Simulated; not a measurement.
# PbNiF5, a composed functional: a self-consistent calculation at fixed positions

Program: an electronic-structure code (development build), plane waves with its own PAW datasets. The cell is a crystal's, with a point defect. It was generated, and needn't be a real material.

## Input

Lengths are in Å, energies in eV and positions fractional. Keys for the starting density, mixing and convergence are left out.

```yaml
crystal:
  lattice:
    - [2.645584, 4.347296, -0.0621]
    - [-2.796167, 4.434235, 0.02481]
    - [-0.027652, -2.946458, 4.67637]
  atoms:
    - { symbol: Pb, position: [0.513705, 0.455569, 0.544776] }
    - { symbol: Ni, position: [0.957727, 0.990613, 0.963922] }
    - { symbol: F, position: [0.208964, 0.601531, 0.754176] }
    - { symbol: F, position: [0.939015, 0.29154, 0.854547] }
    - { symbol: F, position: [0.609111, 0.877281, 0.737493] }
    - { symbol: F, position: [0.095426, 0.782841, 0.200134] }
    - { symbol: F, position: [0.328744, 0.101551, 0.237168] }
kpoints:
  mp_grid: { grid: [3, 3, 2], shift: [0, 0, 0] }
magnetization:
  spin_polarized: false
scf:
  occupations: { method: fermi_dirac }
hamiltonian:
  pseudopotentials: { kind: paw }
  xc:
    exchange: pbe
    correlation: pbe
    exx: [{ coeff: 0.208, omega: 0.917 }, { coeff: 0.048 }]
basis:
  ecutwfc: 420
```

## Result

The hybrid ran on the mesh above. Its free energy and density were then corrected to a 4×4×4 mesh, by adding the change that a PBE run showed between the two meshes.

- Free energy: -21784.4260 eV per cell, -3112.0609 eV per atom (its zero depends on the PAW datasets)
- Valence electrons: 67
- k-points at the start of the run: 10
- Spin: not polarised

Electrons near each atom are the smooth valence density's integral over a sphere (radii in Å: Pb 1.40, Ni 1.38, F 0.96). The spheres may overlap, only waves up to 11 Å⁻¹ are summed, and the values aren't ionic charges.

| Atom | Electrons |
|---|---|
| Pb 1 | 12.06 |
| Ni 2 | 18.44 |
| F 3 | 6.74 |
| F 4 | 6.73 |
| F 5 | 6.76 |
| F 6 | 6.72 |
| F 7 | 6.73 |

Long-wave Fourier components of the smooth valence density, as its integral over the cell times exp(-iG·r), in electrons:

| h k l | d, Å | Re | Im |
|---|---|---|---|
| 0 0 1 | 4.662 | 11.4 | 11.6 |
| 0 1 0 | 4.481 | 9.96 | 2.69 |
| 1 0 0 | 4.290 | 9.71 | -4.05 |
| 1 1 -1 | 4.199 | 7.22 | -3.39 |
| 1 0 -1 | 3.874 | 37.2 | 2.31 |
| 0 1 -1 | 3.855 | 22.7 | 7.98 |
| 1 1 0 | 3.702 | 18.3 | 7.07 |
| 0 1 1 | 2.836 | 18.0 | -5.16 |
| 1 1 -2 | 2.747 | 15.9 | -0.96 |
| 1 0 1 | 2.731 | 14.9 | 2.71 |
| 1 -1 0 | 2.719 | 9.82 | 2.82 |
| 1 2 -1 | 2.613 | 2.01 | 12.6 |
| 2 1 -1 | 2.541 | 7.61 | -1.09 |
| 1 0 -2 | 2.419 | 10.1 | -0.27 |

This state isn't known to be the ground state.
